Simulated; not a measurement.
# LaZn4, r2SCAN: a self-consistent calculation at fixed positions

Program: an electronic-structure code (development build), plane waves with its own PAW datasets. The cell is a crystal's, with a point defect. It was generated, and needn't be a real material.

## Input

Lengths are in Å, energies in eV and positions fractional. Keys for the starting density, mixing and convergence are left out.

```yaml
crystal:
  lattice:
    - [5.543688, 0.085782, 0.032574]
    - [-2.697554, 4.740911, -0.001954]
    - [0.025374, 0.012892, 4.208629]
  atoms:
    - { symbol: La, position: [0.985341, 0.013258, 0.980898] }
    - { symbol: Zn, position: [0.709537, 0.330506, 0.002432] }
    - { symbol: Zn, position: [0.530502, 0.017348, 0.529453] }
    - { symbol: Zn, position: [0.540798, 0.514076, 0.535037] }
    - { symbol: Zn, position: [0.018134, 0.516326, 0.516675] }
kpoints:
  mp_grid: { grid: [4, 4, 4], shift: [0.5, 0.0, 0.0] }
magnetization:
  spin_polarized: false
scf:
  occupations: { method: cold, width: 0.1433 }
  lower_state_search: "off"
hamiltonian:
  pseudopotentials: { kind: paw }
  xc: r2scan
basis:
  ecutwfc: 500
```

## Result

- Free energy: -19567.8975 eV per cell, -3913.5795 eV per atom (its zero depends on the PAW datasets)
- Energy extrapolated to zero smearing: -19567.8934 eV per cell
- Valence electrons: 59
- k-points at the start of the run: 32
- Spin: not polarised

Electrons near each atom are the smooth valence density's integral over a sphere (radii in Å: La 1.40, Zn 1.40). The spheres may overlap, only waves up to 11 Å⁻¹ are summed, and the values aren't ionic charges.

| Atom | Electrons |
|---|---|
| La 1 | 8.14 |
| Zn 2 | 11.46 |
| Zn 3 | 11.25 |
| Zn 4 | 11.21 |
| Zn 5 | 11.23 |

Long-wave Fourier components of the smooth valence density, as its integral over the cell times exp(-iG·r), in electrons:

| h k l | d, Å | Re | Im |
|---|---|---|---|
| 1 0 0 | 4.860 | -5.37 | 14.0 |
| 0 1 0 | 4.782 | -8.21 | -8.68 |
| 1 -1 0 | 4.732 | -11.0 | -6.52 |
| 0 0 1 | 4.208 | -13.1 | 5.62 |
| 1 0 1 | 3.203 | 9.53 | 4.06 |
| 0 1 1 | 3.168 | 8.40 | -9.28 |
| 1 0 -1 | 3.161 | 10.6 | 7.94 |
| 1 -1 1 | 3.156 | 6.56 | -4.61 |
| 0 1 -1 | 3.150 | 8.66 | -7.98 |
| 1 -1 -1 | 3.133 | 6.51 | -4.53 |
| 1 1 0 | 2.801 | 3.31 | -0.57 |
| 2 -1 0 | 2.771 | 2.51 | -1.23 |
| 1 -2 0 | 2.727 | 2.77 | -0.42 |
| 2 0 0 | 2.430 | 16.5 | -11.1 |

This state isn't known to be the ground state.
